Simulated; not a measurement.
# ZrCo3B2, PBE: a self-consistent calculation at fixed positions

Program: an electronic-structure code (development build), plane waves with its own PAW datasets. The cell is strained, with displaced atoms. It was generated, and needn't be a real material.

## Input

Lengths are in Å, energies in eV and positions fractional. Keys for the starting density, mixing and convergence are left out.

```yaml
crystal:
  lattice:
    - [2.552276, 4.394506, -0.07646]
    - [-2.49134, 4.359325, -0.029415]
    - [-0.029438, -0.03825, 3.072023]
  atoms:
    - { symbol: Zr, position: [0.999556, 0.995239, 0.991249] }
    - { symbol: Co, position: [0.485701, 0.517491, 0.514752] }
    - { symbol: Co, position: [0.522056, 0.955977, 0.519988] }
    - { symbol: Co, position: [0.995407, 0.546618, 0.467663] }
    - { symbol: B, position: [0.3436, 0.345456, 0.041355] }
    - { symbol: B, position: [0.662339, 0.658859, 0.981021] }
kpoints:
  mp_grid: { grid: [4, 4, 6], shift: [0.5, 0.5, 0.0] }
magnetization:
  spin_polarized: false
scf:
  occupations: { method: fermi_dirac }
  lower_state_search: "off"
hamiltonian:
  pseudopotentials: { kind: paw }
  xc: pbe
basis:
  ecutwfc: 420
```

## Result

- Free energy: -19876.2450 eV per cell, -3312.7075 eV per atom (its zero depends on the PAW datasets)
- Energy extrapolated to zero smearing: -19876.1814 eV per cell
- Valence electrons: 69
- k-points at the start of the run: 48
- Spin: not polarised

Electrons near each atom are the smooth valence density's integral over a sphere (radii in Å: Zr 1.40, Co 1.39, B 1.15). The spheres may overlap, only waves up to 11 Å⁻¹ are summed, and the values aren't ionic charges.

| Atom | Electrons |
|---|---|
| Zr 1 | 9.95 |
| Co 2 | 17.45 |
| Co 3 | 17.34 |
| Co 4 | 17.27 |
| B 5 | 2.86 |
| B 6 | 3.12 |

Long-wave Fourier components of the smooth valence density, as its integral over the cell times exp(-iG·r), in electrons:

| h k l | d, Å | Re | Im |
|---|---|---|---|
| 1 0 0 | 4.395 | -8.36 | 1.20 |
| 1 1 0 | 4.376 | -7.34 | 1.85 |
| 0 1 0 | 4.344 | -8.44 | 10.1 |
| 0 0 1 | 3.071 | -29.1 | 0.34 |
| 1 0 -1 | 2.552 | 15.5 | 3.71 |
| 1 1 -1 | 2.543 | 13.4 | -3.19 |
| 2 1 0 | 2.540 | -4.49 | 1.96 |
| 1 -1 0 | 2.521 | -3.48 | 3.14 |
| 0 1 1 | 2.512 | 14.4 | -4.48 |
| 1 2 0 | 2.510 | -5.53 | -8.94 |
| 0 1 -1 | 2.503 | 14.7 | -10.2 |
| 1 1 1 | 2.485 | 15.5 | 1.16 |
| 1 0 1 | 2.484 | 14.4 | -5.23 |
| 2 0 0 | 2.197 | 33.5 | -0.41 |

This state isn't known to be the ground state.
